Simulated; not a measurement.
# Te2Ni2Lu7, PBE: a self-consistent calculation at fixed positions

Program: an electronic-structure code (development build), plane waves with its own PAW datasets. The cell is strained, with displaced atoms. It was generated, and needn't be a real material.

## Input

Lengths are in Å, energies in eV and positions fractional. Keys for the starting density, mixing and convergence are left out.

```yaml
crystal:
  lattice:
    - [-1.912893, 7.590461, 4.681947]
    - [3.887283, 0.008369, 0.011568]
    - [1.945971, 7.595291, -4.676252]
  atoms:
    - { symbol: Te, position: [0.338031, 0.374468, 0.642309] }
    - { symbol: Ni, position: [0.313479, 0.088503, 0.163854] }
    - { symbol: Ni, position: [0.824453, 0.04181, 0.700213] }
    - { symbol: Te, position: [0.749975, 0.261773, 0.244699] }
    - { symbol: Lu, position: [0.101657, 0.746134, 0.627809] }
    - { symbol: Lu, position: [0.369909, 0.714963, 0.933568] }
    - { symbol: Lu, position: [0.997127, 0.00253, 0.998541] }
    - { symbol: Lu, position: [0.715418, 0.569868, 0.565] }
    - { symbol: Lu, position: [0.459835, 0.608638, 0.27558] }
    - { symbol: Lu, position: [0.663997, 0.390633, 0.94541] }
    - { symbol: Lu, position: [0.064343, 0.370111, 0.321827] }
kpoints:
  mp_grid: { grid: [3, 5, 3], shift: [0.0, 0.5, 0.5] }
magnetization:
  spin_polarized: false
scf:
  occupations: { method: fermi_dirac }
  lower_state_search: "off"
hamiltonian:
  pseudopotentials: { kind: paw }
  xc: pbe
basis:
  ecutwfc: 420
```

## Result

- Free energy: -128772.9075 eV per cell, -11706.6280 eV per atom (its zero depends on the PAW datasets)
- Energy extrapolated to zero smearing: -128772.7753 eV per cell
- Valence electrons: 243
- k-points at the start of the run: 23
- Spin: not polarised

Electrons near each atom are the smooth valence density's integral over a sphere (radii in Å: Te 1.40, Ni 1.38, Lu 1.40). The spheres may overlap, only waves up to 11 Å⁻¹ are summed, and the values aren't ionic charges.

| Atom | Electrons |
|---|---|
| Te 1 | 14.31 |
| Ni 2 | 17.70 |
| Ni 3 | 17.60 |
| Te 4 | 14.28 |
| Lu 5 | 22.86 |
| Lu 6 | 22.86 |
| Lu 7 | 22.78 |
| Lu 8 | 22.87 |
| Lu 9 | 22.90 |
| Lu 10 | 22.94 |
| Lu 11 | 22.85 |

Long-wave Fourier components of the smooth valence density, as the integral over the cell of the density times exp(-iG·r), in electrons:

| h k l | d, Å | Re | Im |
|---|---|---|---|
| 1 0 0 | 7.977 | 1.34 | -1.06 |
| 0 0 1 | 7.971 | 10.1 | -2.03 |
| 1 0 1 | 7.593 | -34.7 | 4.09 |
| 1 0 -1 | 4.685 | 0.65 | -18.0 |
| 2 0 1 | 4.455 | 15.2 | -4.90 |
| 1 0 2 | 4.452 | 1.24 | -0.49 |
| 2 0 0 | 3.988 | -8.61 | 4.66 |
| 0 0 2 | 3.986 | -3.44 | -19.5 |
| 2 0 2 | 3.796 | 6.02 | 15.2 |
| 0 1 1 | 3.770 | 3.46 | 0.75 |
| 1 -1 0 | 3.762 | 15.4 | 2.26 |
| 0 1 0 | 3.598 | -26.6 | 1.12 |
| 1 -1 -1 | 3.583 | -20.1 | -8.09 |
| 1 1 1 | 3.257 | 4.66 | 6.33 |

This state isn't known to be the ground state. Spin polarisation was switched off, and a magnetic state may lie much lower.
